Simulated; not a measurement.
# Cd5C5N10, PBE: a self-consistent calculation at fixed positions

Program: an electronic-structure code (development build), plane waves with its own PAW datasets. The cell is a slab in vacuum. It was generated, and needn't be a real material.

## Input

Lengths are in Å, energies in eV and positions fractional. Keys for the starting density, mixing and convergence are left out.

```yaml
crystal:
  lattice:
    - [6.238803, 0.0, 0.0]
    - [-0.05172, 3.550399, 0.0]
    - [0.0, 0.0, 25.36453723]
  atoms:
    - { symbol: Cd, position: [0.050184, 0.91692, 0.28605276] }
    - { symbol: Cd, position: [0.371516, 0.433313, 0.37502334] }
    - { symbol: Cd, position: [0.667386, 0.949722, 0.47099016] }
    - { symbol: Cd, position: [0.971152, 0.464322, 0.55783908] }
    - { symbol: Cd, position: [0.292111, 0.953686, 0.64944596] }
    - { symbol: C, position: [0.540928, 0.92425, 0.28465789] }
    - { symbol: C, position: [0.866922, 0.431008, 0.37786567] }
    - { symbol: C, position: [0.175028, 0.938445, 0.46955409] }
    - { symbol: C, position: [0.485638, 0.46893, 0.56023253] }
    - { symbol: C, position: [0.797583, 0.976766, 0.65188763] }
    - { symbol: "N", position: [0.002066, 0.424395, 0.34556111] }
    - { symbol: "N", position: [0.308083, 0.935348, 0.43854883] }
    - { symbol: "N", position: [0.630698, 0.441678, 0.5295762] }
    - { symbol: "N", position: [0.94098, 0.97353, 0.62137947] }
    - { symbol: "N", position: [0.251208, 0.462088, 0.71534211] }
    - { symbol: "N", position: [0.407813, 0.9281, 0.31556671] }
    - { symbol: "N", position: [0.722228, 0.439102, 0.40683431] }
    - { symbol: "N", position: [0.01789, 0.962396, 0.49979222] }
    - { symbol: "N", position: [0.345417, 0.454968, 0.59078364] }
    - { symbol: "N", position: [0.65598, 0.960261, 0.68271316] }
kpoints:
  mp_grid: { grid: [3, 5, 1], shift: [0.5, 0.0, 0.0] }
magnetization:
  spin_polarized: false
scf:
  occupations: { method: fermi_dirac }
hamiltonian:
  pseudopotentials: { kind: paw }
  xc: pbe
basis:
  ecutwfc: 420
```

## Result

- Free energy: -46353.5587 eV per cell, -2317.6779 eV per atom (its zero depends on the PAW datasets)
- Energy extrapolated to zero smearing: -46353.3545 eV per cell
- Valence electrons: 170
- k-points at the start of the run: 8
- Spin: not polarised

Electrons near each atom are the smooth valence density's integral over a sphere (radii in Å: Cd 1.40, C 1.06, N 1.02). The spheres may overlap, only waves up to 11 Å⁻¹ are summed, and the values aren't ionic charges.

| Atom | Electrons |
|---|---|
| Cd 1 | 18.60 |
| Cd 2 | 18.64 |
| Cd 3 | 18.70 |
| Cd 4 | 18.73 |
| Cd 5 | 18.66 |
| C 6 | 4.54 |
| C 7 | 5.68 |
| C 8 | 5.50 |
| C 9 | 5.58 |
| C 10 | 5.58 |
| N 11 | 5.45 |
| N 12 | 5.52 |
| N 13 | 5.45 |
| N 14 | 5.41 |
| N 15 | 4.17 |
| N 16 | 5.48 |
| N 17 | 5.47 |
| N 18 | 5.32 |
| N 19 | 5.46 |
| N 20 | 5.25 |

Long-wave Fourier components of the smooth valence density, as the integral over the cell of the density times exp(-iG·r), in electrons:

| h k l | d, Å | Re | Im |
|---|---|---|---|
| 0 0 1 | 25.364 | -116 | -13.3 |
| 0 0 2 | 12.682 | 15.3 | 3.31 |
| 0 0 3 | 8.455 | 32.2 | 13.7 |
| 0 0 4 | 6.341 | -11.1 | -9.67 |
| 1 0 0 | 6.238 | 5.65 | -15.8 |
| 1 0 1 | 6.058 | 0.19 | -1.98 |
| 1 0 -1 | 6.058 | -0.57 | 4.88 |
| 1 0 2 | 5.598 | -7.38 | 13.3 |
| 1 0 -2 | 5.598 | -2.85 | 36.3 |
| 0 0 5 | 5.073 | -16.3 | -8.27 |
| 1 0 3 | 5.020 | 1.35 | -3.70 |
| 1 0 -3 | 5.020 | -7.06 | -65.9 |
| 1 0 4 | 4.447 | 10.6 | -6.20 |
| 1 0 -4 | 4.447 | 17.3 | 53.3 |

This state isn't known to be the ground state.
